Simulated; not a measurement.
# CH3, a composed functional: a self-consistent calculation at fixed positions

Program: an electronic-structure code (development build), plane waves with its own PAW datasets. The system is an isolated atom, molecule or cluster in a periodic box.

## Input

Lengths are in Å, energies in eV and positions fractional. Keys for the starting density, mixing and convergence are left out.

```yaml
crystal:
  lattice:
    - [9.533315, 0.0, 0.0]
    - [0.0, 8.440871, 0.0]
    - [0.0, 0.0, 9.449297]
  atoms:
    - { symbol: C, position: [0.462211355, 0.453577028, 0.526027362], spin: 1.0 }
    - { symbol: H, position: [0.578546198, 0.460235233, 0.521213311] }
    - { symbol: H, position: [0.421453802, 0.444876749, 0.424040872] }
    - { symbol: H, position: [0.422161877, 0.555123251, 0.575959128] }
kpoints:
  mp_grid: { grid: [1, 1, 1], shift: [0.0, 0.0, 0.0] }
magnetization:
  spin_polarized: true
scf:
  occupations: { method: fermi_dirac }
hamiltonian:
  pseudopotentials: { kind: paw }
  xc: { exchange: r2scan, correlation: pbesol }
basis:
  ecutwfc: 500
```

## Result

- Free energy: -299.5748 eV per cell, -74.8937 eV per atom (its zero depends on the PAW datasets)
- Energy extrapolated to zero smearing: -299.5748 eV per cell
- Valence electrons: 7
- k-points at the start of the run: 1
- Spin: collinear
- Total spin moment of the cell: about 1.0 μB

Electrons near each atom are the smooth valence density's integral over a sphere (radii in Å: C 1.06, H 0.66). The spheres may overlap, only waves up to 11 Å⁻¹ are summed, and the values aren't ionic charges. The spin moments are the program's own, from other spheres that don't overlap.

| Atom | Electrons | Spin moment, μB |
|---|---|---|
| C 1 | 4.27 | 0.16 |
| H 2 | 0.85 | 0.00 |
| H 3 | 0.94 | 0.00 |
| H 4 | 0.93 | 0.00 |

Long-wave Fourier components of the smooth valence density, as its integral over the cell times exp(-iG·r), in electrons:

| h k l | d, Å | Re | Im |
|---|---|---|---|
| 1 0 0 | 9.533 | -6.23 | -1.35 |
| 0 0 1 | 9.449 | -6.38 | 0.78 |
| 0 1 0 | 8.441 | -6.25 | -1.36 |
| 1 0 1 | 6.711 | 5.78 | 0.49 |
| 1 0 -1 | 6.711 | 5.60 | 1.89 |
| 1 1 0 | 6.320 | 5.41 | 2.42 |
| 1 -1 0 | 6.320 | 5.73 | -0.03 |
| 0 1 1 | 6.295 | 5.66 | 0.57 |
| 0 1 -1 | 6.295 | 5.75 | 1.96 |
| 1 1 1 | 5.253 | -5.00 | -1.48 |
| 1 1 -1 | 5.253 | -4.90 | -2.91 |
| 1 -1 1 | 5.253 | -5.35 | 0.63 |
| 1 -1 -1 | 5.253 | -5.13 | -0.45 |
| 2 0 0 | 4.767 | 4.32 | 2.17 |

This state isn't known to be the ground state.
